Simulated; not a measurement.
# Ge2Si2F2, PBE: a self-consistent calculation at fixed positions

Program: an electronic-structure code (development build), plane waves with its own PAW datasets. The cell is a known structure type with other elements put in, at an estimated volume. It was generated, and needn't be a real material.

## Input

Lengths are in Å, energies in eV and positions fractional. Keys for the starting density, mixing and convergence are left out.

```yaml
crystal:
  lattice:
    - [3.289429, 0.0, 0.0]
    - [0.0, 3.289429, 0.0]
    - [0.0, 0.0, 7.443525]
  atoms:
    - { symbol: Ge, position: [0.25, 0.25, 0.6117] }
    - { symbol: Ge, position: [0.75, 0.75, 0.3883] }
    - { symbol: Si, position: [0.75, 0.25, 0.0] }
    - { symbol: Si, position: [0.25, 0.75, 0.0] }
    - { symbol: F, position: [0.25, 0.25, 0.2558] }
    - { symbol: F, position: [0.75, 0.75, 0.7442] }
kpoints:
  mp_grid: { grid: [6, 6, 3], shift: [0.0, 0.0, 0.0] }
magnetization:
  spin_polarized: false
scf:
  occupations: { method: methfessel_paxton, width: 0.1185 }
  lower_state_search: "off"
hamiltonian:
  pseudopotentials: { kind: paw }
  xc: pbe
basis:
  ecutwfc: 420
```

## Result

- Free energy: -11473.4591 eV per cell, -1912.2432 eV per atom (its zero depends on the PAW datasets)
- Energy extrapolated to zero smearing: -11473.4588 eV per cell
- Valence electrons: 50
- k-points at the start of the run: 20
- Spin: not polarised

Electrons near each atom are the smooth valence density's integral over a sphere (radii in Å: Ge 1.40, Si 1.40, F 0.96). The spheres may overlap, only waves up to 11 Å⁻¹ are summed, and the values aren't ionic charges.

| Atom | Electrons |
|---|---|
| Ge 1 | 12.61 |
| Ge 2 | 12.61 |
| Si 3 | 3.63 |
| Si 4 | 3.63 |
| F 5 | 6.67 |
| F 6 | 6.67 |

Long-wave Fourier components of the smooth valence density, as its integral over the cell times exp(-iG·r), in electrons:

| h k l | d, Å | Re | Im |
|---|---|---|---|
| 0 0 1 | 7.444 | -13.8 | 0.00 |
| 0 0 2 | 3.722 | -4.61 | 0.00 |
| 0 1 1 | 3.009 | 1.59 | 0.00 |
| 0 1 -1 | 3.009 | -1.59 | 0.00 |
| 1 0 1 | 3.009 | 1.59 | 0.00 |
| 1 0 -1 | 3.009 | -1.59 | 0.00 |
| 0 0 3 | 2.481 | 11.1 | 0.00 |
| 0 1 2 | 2.465 | -16.0 | 0.00 |
| 0 1 -2 | 2.465 | 16.0 | 0.00 |
| 1 0 2 | 2.465 | -16.0 | 0.00 |
| 1 0 -2 | 2.465 | 16.0 | 0.00 |
| 1 1 0 | 2.326 | -25.1 | 0.00 |
| 1 -1 0 | 2.326 | 25.1 | 0.00 |
| 1 1 1 | 2.220 | 12.6 | 0.00 |

This state isn't known to be the ground state.
